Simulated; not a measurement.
# B3N6LiSr4, r2SCAN: a self-consistent calculation at fixed positions

Program: an electronic-structure code (development build), plane waves with its own PAW datasets. The cell is a slab in vacuum. It was generated, and needn't be a real material.

## Input

Lengths are in Å, energies in eV and positions fractional. Keys for the starting density, mixing and convergence are left out.

```yaml
crystal:
  lattice:
    - [6.367737, 0.0, 0.0]
    - [-2.194616, 6.138823, 0.0]
    - [0.0, 0.0, 17.247205]
  atoms:
    - { symbol: B, position: [0.671863, 0.145883, 0.20078] }
    - { symbol: B, position: [0.207963, 0.664746, 0.189629] }
    - { symbol: B, position: [0.436468, 0.434548, 0.032953] }
    - { symbol: "N", position: [0.774517, 0.073954, 0.147369] }
    - { symbol: "N", position: [0.094058, 0.746979, 0.143842] }
    - { symbol: "N", position: [0.59271, 0.243718, 0.246937] }
    - { symbol: "N", position: [0.249448, 0.552795, 0.251693] }
    - { symbol: "N", position: [0.259178, 0.274328, 0.046548] }
    - { symbol: "N", position: [0.621206, 0.608784, 0.047989] }
    - { symbol: Li, position: [0.915435, 0.914083, 0.032752] }
    - { symbol: Sr, position: [0.19035, 0.14596, 0.191424] }
    - { symbol: Sr, position: [0.44208, 0.908306, 0.046692] }
    - { symbol: Sr, position: [0.688048, 0.668174, 0.202157] }
    - { symbol: Sr, position: [0.94723, 0.406965, 0.048231] }
kpoints:
  mp_grid: { grid: [3, 3, 1], shift: [0.0, 0.5, 0.0] }
magnetization:
  spin_polarized: false
scf:
  occupations: { method: fermi_dirac }
  lower_state_search: "off"
hamiltonian:
  pseudopotentials: { kind: paw }
  xc: r2scan
basis:
  ecutwfc: 500
```

## Result

- Free energy: -17213.5673 eV per cell, -1229.5405 eV per atom (its zero depends on the PAW datasets)
- Energy extrapolated to zero smearing: -17213.5150 eV per cell
- Valence electrons: 82
- k-points at the start of the run: 5
- Spin: not polarised

Electrons near each atom are the smooth valence density's integral over a sphere (radii in Å: B 1.15, N 1.02, Li 1.40, Sr 1.40). The spheres may overlap, only waves up to 11 Å⁻¹ are summed, and the values aren't ionic charges.

| Atom | Electrons |
|---|---|
| B 1 | 5.00 |
| B 2 | 4.49 |
| B 3 | 4.59 |
| N 4 | 5.16 |
| N 5 | 5.16 |
| N 6 | 5.15 |
| N 7 | 4.90 |
| N 8 | 5.17 |
| N 9 | 5.06 |
| Li 10 | 2.50 |
| Sr 11 | 8.06 |
| Sr 12 | 8.06 |
| Sr 13 | 8.01 |
| Sr 14 | 8.09 |

Long-wave Fourier components of the smooth valence density, as its integral over the cell times exp(-iG·r), in electrons:

| h k l | d, Å | Re | Im |
|---|---|---|---|
| 0 0 1 | 17.247 | 47.9 | -51.6 |
| 0 0 2 | 8.624 | -2.78 | -41.5 |
| 0 1 0 | 6.139 | -3.74 | -1.48 |
| 1 0 0 | 5.996 | -3.84 | -1.81 |
| 0 1 1 | 5.783 | -2.10 | 1.68 |
| 0 1 -1 | 5.783 | -0.12 | -1.25 |
| 0 0 3 | 5.749 | -6.35 | -6.06 |
| 1 0 1 | 5.664 | -1.56 | 1.43 |
| 1 0 -1 | 5.664 | 0.29 | -2.71 |
| 1 -1 0 | 5.266 | 1.34 | 2.67 |
| 1 -1 1 | 5.037 | 1.29 | 1.65 |
| 1 -1 -1 | 5.037 | 0.59 | 3.74 |
| 0 1 2 | 5.001 | 0.70 | -1.85 |
| 0 1 -2 | 5.001 | -2.50 | 3.42 |

This state isn't known to be the ground state.
